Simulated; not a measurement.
# Sn4Ir4, r2SCAN: a self-consistent calculation at fixed positions

Program: an electronic-structure code (development build), plane waves with its own PAW datasets. The cell is strained, with displaced atoms. It was generated, and needn't be a real material.

## Input

Lengths are in Å, energies in eV and positions fractional. Keys for the starting density, mixing and convergence are left out.

```yaml
crystal:
  lattice:
    - [6.157904, 3.738016, -0.070112]
    - [-1.777258, 3.261048, -0.048042]
    - [-0.015405, -0.086334, 5.573315]
  atoms:
    - { symbol: Sn, position: [0.178697, 0.50705, 0.246426] }
    - { symbol: Sn, position: [0.664703, 0.01141, 0.274162] }
    - { symbol: Sn, position: [0.34341, 0.010572, 0.762224] }
    - { symbol: Sn, position: [0.836258, 0.507861, 0.74429] }
    - { symbol: Ir, position: [0.003745, 0.981431, 0.008289] }
    - { symbol: Ir, position: [0.496538, 0.497319, 0.002428] }
    - { symbol: Ir, position: [0.996929, 0.997912, 0.503439] }
    - { symbol: Ir, position: [0.485589, 0.526383, 0.487811] }
kpoints:
  mp_grid: { grid: [3, 5, 3], shift: [0.0, 0.5, 0.0] }
magnetization:
  spin_polarized: false
scf:
  occupations: { method: fermi_dirac }
  lower_state_search: "off"
hamiltonian:
  pseudopotentials: { kind: paw }
  xc: r2scan
basis:
  ecutwfc: 500
```

## Result

- Free energy: -71950.3474 eV per cell, -8993.7934 eV per atom (its zero depends on the PAW datasets)
- Energy extrapolated to zero smearing: -71950.3136 eV per cell
- Valence electrons: 124
- k-points at the start of the run: 23
- Spin: not polarised

Electrons near each atom are the smooth valence density's integral over a sphere (radii in Å: Sn 1.40, Ir 1.40). The spheres may overlap, only waves up to 11 Å⁻¹ are summed, and the values aren't ionic charges.

| Atom | Electrons |
|---|---|
| Sn 1 | 12.59 |
| Sn 2 | 12.53 |
| Sn 3 | 12.58 |
| Sn 4 | 12.49 |
| Ir 5 | 16.22 |
| Ir 6 | 16.30 |
| Ir 7 | 16.24 |
| Ir 8 | 16.35 |

Long-wave Fourier components of the smooth valence density, as the integral over the cell of the density times exp(-iG·r), in electrons:

| h k l | d, Å | Re | Im |
|---|---|---|---|
| 1 0 0 | 7.195 | -1.36 | -2.02 |
| 0 0 1 | 5.571 | -0.99 | -1.67 |
| 1 0 -1 | 4.446 | 1.09 | -3.45 |
| 1 0 1 | 4.365 | -0.75 | -1.09 |
| 0 1 0 | 3.709 | 0.04 | 2.91 |
| 2 0 0 | 3.597 | 28.2 | 3.93 |
| 1 1 0 | 3.361 | 26.4 | 2.73 |
| 1 -1 0 | 3.236 | 25.0 | 0.94 |
| 0 1 -1 | 3.123 | -0.88 | -1.50 |
| 0 1 1 | 3.053 | -0.64 | -0.05 |
| 2 0 -1 | 3.049 | 28.8 | -1.80 |
| 2 0 1 | 2.996 | -27.3 | -0.23 |
| 1 1 -1 | 2.918 | -26.9 | 4.36 |
| 1 1 1 | 2.839 | 26.7 | -3.15 |

This state isn't known to be the ground state.
